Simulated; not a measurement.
# Cu2Se2, a composed functional: a self-consistent calculation at fixed positions

Program: an electronic-structure code (development build), plane waves with its own PAW datasets. The cell is a known structure type with other elements put in, at an estimated volume. It was generated, and needn't be a real material.

## Input

Lengths are in Å, energies in eV and positions fractional. Keys for the starting density, mixing and convergence are left out.

```yaml
crystal:
  lattice:
    - [1.80499, 3.126331, 0.0]
    - [-1.80499, 3.126331, 0.0]
    - [0.0, 0.0, 6.038805]
  atoms:
    - { symbol: Cu, position: [0.0, 0.0, 0.0], spin: 1.0 }
    - { symbol: Cu, position: [0.0, 0.0, 0.5], spin: 1.0 }
    - { symbol: Se, position: [0.3333, 0.3334, 0.25] }
    - { symbol: Se, position: [0.6666, 0.6667, 0.75] }
kpoints:
  mp_grid: { grid: [4, 4, 2], shift: [0, 0, 0] }
magnetization:
  spin_polarized: true
scf:
  occupations: { method: fermi_dirac }
hamiltonian:
  pseudopotentials: { kind: paw }
  xc:
    exchange: pbe
    correlation: pbe
    exx: { coeff: 0.332, omega: 0.252 }
basis:
  ecutwfc: 420
```

## Result

The hybrid ran on the mesh above. Its free energy and density were then corrected to a 6×6×3 mesh, by adding the change that a PBE run showed between the two meshes.

- Free energy: -24189.7752 eV per cell, -6047.4438 eV per atom (its zero depends on the PAW datasets)
- Valence electrons: 70
- k-points at the start of the run: 14
- Spin: collinear
- Total spin moment of the cell: about 1.0 μB

Electrons near each atom are the smooth valence density's integral over a sphere (radii in Å: Cu 1.40, Se 1.40). The spheres may overlap, only waves up to 11 Å⁻¹ are summed, and the values aren't ionic charges. The spin moments are the program's own, from other spheres that don't overlap.

| Atom | Electrons | Spin moment, μB |
|---|---|---|
| Cu 1 | 18.55 | 0.16 |
| Cu 2 | 18.55 | 0.16 |
| Se 3 | 15.09 | 0.26 |
| Se 4 | 15.09 | 0.26 |

Long-wave Fourier components of the smooth valence density, as its integral over the cell times exp(-iG·r), in electrons:

| h k l | d, Å | Re | Im |
|---|---|---|---|
| 0 1 0 | 3.126 | 18.6 | 0.00 |
| 1 0 0 | 3.126 | 18.6 | 0.00 |
| 1 1 0 | 3.126 | 18.6 | 0.00 |
| 0 0 2 | 3.019 | 7.50 | 0.00 |
| 0 1 1 | 2.776 | -17.8 | 0.01 |
| 0 1 -1 | 2.776 | 17.8 | -0.01 |
| 1 0 1 | 2.776 | -17.8 | -0.01 |
| 1 0 -1 | 2.776 | 17.8 | 0.01 |
| 1 1 1 | 2.776 | 17.8 | 0.00 |
| 1 1 -1 | 2.776 | -17.8 | 0.00 |
| 0 1 2 | 2.172 | 32.7 | 0.00 |
| 0 1 -2 | 2.172 | 32.7 | 0.00 |
| 1 0 2 | 2.172 | 32.7 | 0.00 |
| 1 0 -2 | 2.172 | 32.7 | 0.00 |

This state isn't known to be the ground state.
